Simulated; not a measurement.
# N6Al3Cr2, PBE: a self-consistent calculation at fixed positions

Program: an electronic-structure code (development build), plane waves with its own PAW datasets. The cell is a known structure type with other elements put in, at an estimated volume. It was generated, and needn't be a real material.

## Input

Lengths are in Å, energies in eV and positions fractional. Keys for the starting density, mixing and convergence are left out.

```yaml
crystal:
  lattice:
    - [0.0, 3.38124781, 0.0]
    - [3.38124781, 0.0, 0.0]
    - [1.6906239, 1.6906239, -8.75184765]
  atoms:
    - { symbol: "N", position: [0.9129, 0.4129, 0.1742] }
    - { symbol: "N", position: [0.4129, 0.9129, 0.1742] }
    - { symbol: "N", position: [0.0871, 0.5871, 0.8258] }
    - { symbol: "N", position: [0.5871, 0.0871, 0.8258] }
    - { symbol: Al, position: [0.0, 0.0, 0.0] }
    - { symbol: Cr, position: [0.3977, 0.3977, 0.2046] }
    - { symbol: Cr, position: [0.6023, 0.6023, 0.7954] }
    - { symbol: "N", position: [0.3051, 0.3051, 0.3898] }
    - { symbol: "N", position: [0.6949, 0.6949, 0.6102] }
    - { symbol: Al, position: [0.8195, 0.8195, 0.361] }
    - { symbol: Al, position: [0.1805, 0.1805, 0.639] }
kpoints:
  mp_grid: { grid: [5, 5, 2], shift: [0.5, 0.5, 0.5] }
magnetization:
  spin_polarized: false
scf:
  occupations: { method: fermi_dirac }
hamiltonian:
  pseudopotentials: { kind: paw }
  xc: pbe
basis:
  ecutwfc: 420
```

## Result

- Free energy: -10666.2812 eV per cell, -969.6619 eV per atom (its zero depends on the PAW datasets)
- Energy extrapolated to zero smearing: -10666.2112 eV per cell
- Valence electrons: 67
- k-points at the start of the run: 15
- Spin: not polarised

Electrons near each atom are the smooth valence density's integral over a sphere (radii in Å: N 1.02, Al 1.40, Cr 1.40). The spheres may overlap, only waves up to 11 Å⁻¹ are summed, and the values aren't ionic charges.

| Atom | Electrons |
|---|---|
| N 1 | 5.31 |
| N 2 | 5.31 |
| N 3 | 5.31 |
| N 4 | 5.31 |
| Al 5 | 2.26 |
| Cr 6 | 17.33 |
| Cr 7 | 17.33 |
| N 8 | 5.10 |
| N 9 | 5.10 |
| Al 10 | 2.10 |
| Al 11 | 2.10 |

Long-wave Fourier components of the smooth valence density, as its integral over the cell times exp(-iG·r), in electrons:

| h k l | d, Å | Re | Im |
|---|---|---|---|
| 0 0 1 | 8.752 | 8.18 | 0.00 |
| 0 0 2 | 4.376 | -26.4 | 0.00 |
| 0 1 1 | 3.320 | -17.2 | 0.00 |
| 1 0 1 | 3.320 | -17.2 | 0.00 |
| 0 1 0 | 3.320 | -17.2 | 0.00 |
| 1 0 0 | 3.320 | -17.2 | 0.00 |
| 0 1 2 | 2.925 | 12.0 | 0.00 |
| 0 1 -1 | 2.925 | 12.0 | 0.00 |
| 1 0 2 | 2.925 | 12.0 | 0.00 |
| 1 0 -1 | 2.925 | 12.0 | 0.00 |
| 0 0 3 | 2.917 | -23.1 | 0.00 |
| 0 1 3 | 2.432 | 10.6 | 0.00 |
| 0 1 -2 | 2.432 | 10.6 | 0.00 |
| 1 0 3 | 2.432 | 10.6 | 0.00 |

This state isn't known to be the ground state.
